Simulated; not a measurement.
# Pb2Ti2O6, r2SCAN: a self-consistent calculation at fixed positions

Program: an electronic-structure code (development build), plane waves with its own PAW datasets. The cell matches entry 2107527 of the Crystallography Open Database, at 1.044 times its volume per atom.

## Input

Lengths are in Å, energies in eV and positions fractional. Keys for the starting density, mixing and convergence are left out.

```yaml
crystal:
  lattice:
    - [8.00903696, 0.0, 0.0]
    - [0.0, 4.00451848, 0.0]
    - [0.0, 0.0, 4.08456015]
  atoms:
    - { symbol: Pb, position: [0.0, 0.0, 0.0] }
    - { symbol: Pb, position: [0.5, 0.0, 0.0] }
    - { symbol: Ti, position: [0.25, 0.5, 0.523] }
    - { symbol: Ti, position: [0.75, 0.5, 0.523] }
    - { symbol: O, position: [0.25, 0.5, 0.066] }
    - { symbol: O, position: [0.75, 0.5, 0.066] }
    - { symbol: O, position: [0.25, 0.0, 0.567] }
    - { symbol: O, position: [0.75, 0.0, 0.567] }
    - { symbol: O, position: [0.0, 0.5, 0.567] }
    - { symbol: O, position: [0.5, 0.5, 0.567] }
kpoints:
  mp_grid: { grid: [3, 5, 5], shift: [0.5, 0.5, 0.5] }
magnetization:
  spin_polarized: true
scf:
  occupations: { method: fermi_dirac }
hamiltonian:
  pseudopotentials: { kind: paw }
  xc: r2scan
basis:
  ecutwfc: 500
```

## Result

- Free energy: -32271.4149 eV per cell, -3227.1415 eV per atom (its zero depends on the PAW datasets)
- Energy extrapolated to zero smearing: -32271.4149 eV per cell
- Valence electrons: 88
- k-points at the start of the run: 18
- Spin: collinear, with every site's spin moment under 0.01 μB

Electrons near each atom are the smooth valence density's integral over a sphere (radii in Å: Pb 1.40, Ti 1.40, O 0.95). The spheres may overlap, only waves up to 11 Å⁻¹ are summed, and the values aren't ionic charges.

| Atom | Electrons |
|---|---|
| Pb 1 | 11.75 |
| Pb 2 | 11.75 |
| Ti 3 | 11.59 |
| Ti 4 | 11.59 |
| O 5 | 5.69 |
| O 6 | 5.69 |
| O 7 | 5.70 |
| O 8 | 5.70 |
| O 9 | 5.70 |
| O 10 | 5.70 |

Long-wave Fourier components of the smooth valence density, as its integral over the cell times exp(-iG·r), in electrons:

| h k l | d, Å | Re | Im |
|---|---|---|---|
| 0 0 1 | 4.085 | -7.61 | 6.72 |
| 0 1 0 | 4.005 | -8.68 | 0.00 |
| 2 0 0 | 4.005 | -8.68 | 0.00 |
| 0 1 1 | 2.860 | 19.7 | 1.57 |
| 0 1 -1 | 2.860 | 19.7 | -1.57 |
| 2 0 1 | 2.860 | 19.7 | 1.57 |
| 2 0 -1 | 2.860 | 19.7 | -1.57 |
| 2 1 0 | 2.832 | 18.9 | 0.00 |
| 2 -1 0 | 2.832 | 18.9 | 0.00 |
| 2 1 1 | 2.327 | 19.8 | -7.40 |
| 2 1 -1 | 2.327 | 19.8 | 7.40 |
| 2 -1 1 | 2.327 | 19.8 | -7.40 |
| 2 -1 -1 | 2.327 | 19.8 | 7.40 |
| 0 0 2 | 2.042 | 30.8 | -16.8 |

This state isn't known to be the ground state.
